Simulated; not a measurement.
# O3Rh2, a composed functional: a self-consistent calculation at fixed positions

Program: an electronic-structure code (development build), plane waves with its own PAW datasets. The cell is a crystal's, with a point defect. It was generated, and needn't be a real material.

## Input

Lengths are in Å, energies in eV and positions fractional. Keys for the starting density, mixing and convergence are left out.

```yaml
crystal:
  lattice:
    - [4.444888, 0.005346, -0.016716]
    - [0.005346, 4.438877, 0.001092]
    - [-0.011507, 0.000751, 3.037797]
  atoms:
    - { symbol: O, position: [0.178501, 0.75573, 0.46691] }
    - { symbol: O, position: [0.675988, 0.706468, 0.055788] }
    - { symbol: O, position: [0.776423, 0.240785, 0.46123] }
    - { symbol: Rh, position: [0.996889, 0.972112, 0.955647], spin: 1.0 }
    - { symbol: Rh, position: [0.499696, 0.474449, 0.502785], spin: -1.0 }
kpoints:
  mp_grid: { grid: [4, 4, 6], shift: [0, 0, 0] }
magnetization:
  spin_polarized: true
scf:
  occupations: { method: fermi_dirac }
hamiltonian:
  pseudopotentials: { kind: paw }
  xc: { preset: r2scan0, exx: 0.219 }
basis:
  ecutwfc: 500
```

## Result

- Free energy: -14524.8560 eV per cell, -2904.9712 eV per atom (its zero depends on the PAW datasets)
- Energy extrapolated to zero smearing: -14524.8518 eV per cell
- Valence electrons: 52
- k-points at the start of the run: 52
- Spin: collinear
- Total spin moment of the cell: about -1.8 μB

Electrons near each atom are the smooth valence density's integral over a sphere (radii in Å: O 0.95, Rh 1.40). The spheres may overlap, only waves up to 11 Å⁻¹ are summed, and the values aren't ionic charges. The spin moments are the program's own, from other spheres that don't overlap.

| Atom | Electrons | Spin moment, μB |
|---|---|---|
| O 1 | 5.80 | -0.14 |
| O 2 | 5.77 | -0.05 |
| O 3 | 5.97 | -0.31 |
| Rh 4 | 16.57 | -0.12 |
| Rh 5 | 17.52 | -0.62 |

Long-wave Fourier components of the smooth valence density, as the integral over the cell of the density times exp(-iG·r), in electrons:

| h k l | d, Å | Re | Im |
|---|---|---|---|
| 1 0 0 | 4.445 | 0.86 | 5.38 |
| 0 1 0 | 4.439 | -0.96 | 5.35 |
| 1 1 0 | 3.145 | 26.8 | 2.11 |
| 1 -1 0 | 3.137 | 17.4 | -3.65 |
| 0 0 1 | 3.038 | -4.87 | -0.45 |
| 1 0 -1 | 2.517 | 12.4 | 0.78 |
| 0 1 1 | 2.507 | 16.6 | 8.95 |
| 0 1 -1 | 2.506 | 15.2 | 3.87 |
| 1 0 1 | 2.499 | 14.8 | 5.59 |
| 2 0 0 | 2.222 | 8.14 | -4.01 |
| 0 2 0 | 2.219 | 5.01 | 3.26 |
| 1 1 -1 | 2.190 | -7.81 | -4.59 |
| 1 -1 -1 | 2.188 | 8.53 | -0.92 |
| 1 1 1 | 2.179 | -9.86 | -1.27 |

This state isn't known to be the ground state.
